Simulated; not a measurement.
# Ge6YCo6, PBE: a self-consistent calculation at fixed positions

Program: an electronic-structure code (development build), plane waves with its own PAW datasets. The cell is disordered. It was generated, and needn't be a real material.

## Input

Lengths are in Å, energies in eV and positions fractional. Keys for the starting density, mixing and convergence are left out.

```yaml
crystal:
  lattice:
    - [5.278783, -0.689341, -0.602957]
    - [-0.140583, 6.76623, 0.060718]
    - [-0.80536, 0.079058, 5.828162]
  atoms:
    - { symbol: Ge, position: [0.757641, 0.681257, 0.735633] }
    - { symbol: Ge, position: [0.695497, 0.207853, 0.646259] }
    - { symbol: Ge, position: [0.463986, 0.553706, 0.0161] }
    - { symbol: Ge, position: [0.707477, 0.902978, 0.404894] }
    - { symbol: "Y", position: [0.277784, 0.429034, 0.541866] }
    - { symbol: Co, position: [0.034527, 0.606396, 0.112199] }
    - { symbol: Co, position: [0.885413, 0.936769, 0.048732] }
    - { symbol: Co, position: [0.147279, 0.269669, 0.067427] }
    - { symbol: Co, position: [0.222943, 0.881142, 0.406583] }
    - { symbol: Co, position: [0.081223, 0.050557, 0.716039] }
    - { symbol: Co, position: [0.750987, 0.492329, 0.386619] }
    - { symbol: Ge, position: [0.440059, 0.864906, 0.820732] }
    - { symbol: Ge, position: [0.579681, 0.215286, 0.017619] }
kpoints:
  mp_grid: { grid: [4, 3, 3], shift: [0.5, 0.0, 0.0] }
magnetization:
  spin_polarized: false
scf:
  occupations: { method: fermi_dirac }
  lower_state_search: "off"
hamiltonian:
  pseudopotentials: { kind: paw }
  xc: pbe
basis:
  ecutwfc: 420
```

## Result

- Free energy: -60371.1407 eV per cell, -4643.9339 eV per atom (its zero depends on the PAW datasets)
- Energy extrapolated to zero smearing: -60370.8594 eV per cell
- Valence electrons: 197
- k-points at the start of the run: 18
- Spin: not polarised

Electrons near each atom are the smooth valence density's integral over a sphere (radii in Å: Ge 1.40, Y 1.40, Co 1.39). The spheres may overlap, only waves up to 11 Å⁻¹ are summed, and the values aren't ionic charges.

| Atom | Electrons |
|---|---|
| Ge 1 | 13.36 |
| Ge 2 | 13.19 |
| Ge 3 | 13.34 |
| Ge 4 | 13.09 |
| Y 5 | 8.98 |
| Co 6 | 16.67 |
| Co 7 | 16.89 |
| Co 8 | 16.63 |
| Co 9 | 16.52 |
| Co 10 | 16.81 |
| Co 11 | 16.74 |
| Ge 12 | 13.35 |
| Ge 13 | 13.10 |

Long-wave Fourier components of the smooth valence density, as its integral over the cell times exp(-iG·r), in electrons:

| h k l | d, Å | Re | Im |
|---|---|---|---|
| 0 1 0 | 6.691 | 10.4 | 9.25 |
| 0 0 1 | 5.700 | 15.5 | 1.29 |
| 1 0 0 | 5.133 | 9.76 | 13.0 |
| 1 -1 0 | 4.400 | 15.7 | -7.90 |
| 1 0 -1 | 4.392 | 7.97 | 3.63 |
| 0 1 -1 | 4.366 | -11.5 | -27.4 |
| 0 1 1 | 4.312 | -0.64 | 11.6 |
| 1 -1 -1 | 3.887 | 19.5 | 7.13 |
| 1 1 0 | 3.808 | 5.23 | -1.91 |
| 1 1 -1 | 3.489 | -22.6 | 14.8 |
| 1 0 1 | 3.417 | 1.75 | -22.1 |
| 0 2 0 | 3.345 | 13.6 | 7.15 |
| 1 -1 1 | 3.184 | 6.61 | 24.5 |
| 1 -2 0 | 3.015 | 1.01 | 11.1 |

This state isn't known to be the ground state.
